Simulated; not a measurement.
# BaB2O5Cu, a composed functional: a self-consistent calculation at fixed positions

Program: an electronic-structure code (development build), plane waves with its own PAW datasets. The cell matches entry 1510883 of the Crystallography Open Database, at 1.021 times its volume per atom.

## Input

Lengths are in Å, energies in eV and positions fractional. Keys for the starting density, mixing and convergence are left out.

```yaml
crystal:
  lattice:
    - [3.26518356, 4.6145578, 0.0]
    - [3.26518356, -4.6145578, 0.0]
    - [0.42770128, 0.0, -3.97584057]
  atoms:
    - { symbol: Ba, position: [0.0, 0.0, 0.0] }
    - { symbol: B, position: [0.4879, 0.8705, 0.6] }
    - { symbol: B, position: [0.1295, 0.5121, 0.4] }
    - { symbol: O, position: [0.238, 0.762, 0.5] }
    - { symbol: O, position: [0.5411, 0.0853, 0.757] }
    - { symbol: O, position: [0.9147, 0.4589, 0.243] }
    - { symbol: O, position: [0.6666, 0.7608, 0.535] }
    - { symbol: O, position: [0.2392, 0.3334, 0.465] }
    - { symbol: Cu, position: [0.5898, 0.4102, 0.5] }
kpoints:
  mp_grid: { grid: [4, 4, 5], shift: [0.0, 0.0, 0.0] }
magnetization:
  spin_polarized: false
scf:
  occupations: { method: fermi_dirac }
  lower_state_search: "off"
hamiltonian:
  pseudopotentials: { kind: paw }
  xc: { exchange: { slater: 0.8, rpbe: 0.2 }, correlation: lyp }
basis:
  ecutwfc: 420
```

## Result

- Free energy: -15370.4945 eV per cell, -1707.8327 eV per atom (its zero depends on the PAW datasets)
- Energy extrapolated to zero smearing: -15370.4313 eV per cell
- Valence electrons: 65
- k-points at the start of the run: 27
- Spin: not polarised

Electrons near each atom are the smooth valence density's integral over a sphere (radii in Å: Ba 1.40, B 1.15, O 0.95, Cu 1.40). The spheres may overlap, only waves up to 11 Å⁻¹ are summed, and the values aren't ionic charges.

| Atom | Electrons |
|---|---|
| Ba 1 | 7.32 |
| B 2 | 5.25 |
| B 3 | 5.25 |
| O 4 | 5.93 |
| O 5 | 5.81 |
| O 6 | 5.81 |
| O 7 | 5.83 |
| O 8 | 5.83 |
| Cu 9 | 19.08 |

Long-wave Fourier components of the smooth valence density, as its integral over the cell times exp(-iG·r), in electrons:

| h k l | d, Å | Re | Im |
|---|---|---|---|
| 0 1 0 | 5.310 | -11.0 | -5.52 |
| 1 0 0 | 5.310 | -11.0 | 5.52 |
| 1 -1 0 | 4.615 | 3.56 | -10.3 |
| 0 0 1 | 3.976 | -28.2 | 0.00 |
| 0 1 1 | 3.325 | 17.5 | 12.3 |
| 1 0 1 | 3.325 | 17.5 | -12.3 |
| 1 1 0 | 3.247 | 6.81 | 0.00 |
| 0 1 -1 | 3.057 | 18.9 | -8.42 |
| 1 0 -1 | 3.057 | 18.9 | 8.42 |
| 1 -1 1 | 3.012 | -4.63 | 7.39 |
| 1 -1 -1 | 3.012 | -4.63 | 7.39 |
| 1 -2 0 | 2.780 | 4.52 | 13.8 |
| 2 -1 0 | 2.780 | 4.52 | 13.8 |
| 1 1 1 | 2.658 | -11.4 | 0.00 |

This state isn't known to be the ground state.
